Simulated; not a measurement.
# SbAu2Pb, a composed functional: a self-consistent calculation at fixed positions

Program: an electronic-structure code (development build), plane waves with its own PAW datasets. The cell is a known structure type with other elements put in, at an estimated volume, with no exact symmetry. It was generated, and needn't be a real material.

## Input

Lengths are in Å, energies in eV and positions fractional. Keys for the starting density, mixing and convergence are left out.

```yaml
crystal:
  lattice:
    - [0.10905324, 3.66307216, 3.70760515]
    - [3.59494693, 0.08854517, 3.72811321]
    - [3.59205483, 3.68068912, 0.09143727]
  atoms:
    - { symbol: Sb, position: [0.497589, 0.507181, 0.520139] }
    - { symbol: Au, position: [0.244648, 0.26361, 0.243169] }
    - { symbol: Au, position: [0.752153, 0.74332, 0.747392] }
    - { symbol: Pb, position: [0.019666, 0.98709, 0.004514] }
kpoints:
  mp_grid: { grid: [5, 4, 4], shift: [0.5, 0.5, 0.0] }
magnetization:
  spin_polarized: false
scf:
  occupations: { method: gaussian, width: 0.0112 }
  lower_state_search: "off"
hamiltonian:
  pseudopotentials: { kind: paw }
  xc: { exchange: r2scan, correlation: pbe }
basis:
  ecutwfc: 500
```

## Result

- Free energy: -44740.6375 eV per cell, -11185.1594 eV per atom (its zero depends on the PAW datasets)
- Energy extrapolated to zero smearing: -44740.6374 eV per cell
- Valence electrons: 67
- k-points at the start of the run: 40
- Spin: not polarised

Electrons near each atom are the smooth valence density's integral over a sphere (radii in Å: Sb 1.40, Au 1.40, Pb 1.40). The spheres may overlap, only waves up to 11 Å⁻¹ are summed, and the values aren't ionic charges.

| Atom | Electrons |
|---|---|
| Sb 1 | 12.92 |
| Au 2 | 17.77 |
| Au 3 | 17.77 |
| Pb 4 | 11.93 |

Long-wave Fourier components of the smooth valence density, as its integral over the cell times exp(-iG·r), in electrons:

| h k l | d, Å | Re | Im |
|---|---|---|---|
| 1 1 1 | 4.282 | -0.34 | 1.05 |
| 0 1 0 | 4.144 | -3.14 | 1.31 |
| 0 0 1 | 4.141 | -0.80 | 1.12 |
| 1 0 0 | 4.111 | -0.66 | -1.34 |
| 1 1 0 | 3.670 | -8.16 | -0.36 |
| 1 0 1 | 3.626 | -8.25 | -3.55 |
| 0 1 1 | 3.537 | -8.16 | -1.46 |
| 2 1 1 | 2.604 | 34.3 | -1.73 |
| 1 2 1 | 2.587 | 34.0 | -1.55 |
| 1 1 2 | 2.570 | 33.7 | -1.77 |
| 0 1 -1 | 2.556 | 33.6 | 0.25 |
| 1 0 -1 | 2.509 | 33.0 | 0.09 |
| 1 -1 0 | 2.496 | 32.6 | -0.14 |
| 2 2 1 | 2.240 | -2.54 | 0.64 |

This state isn't known to be the ground state.
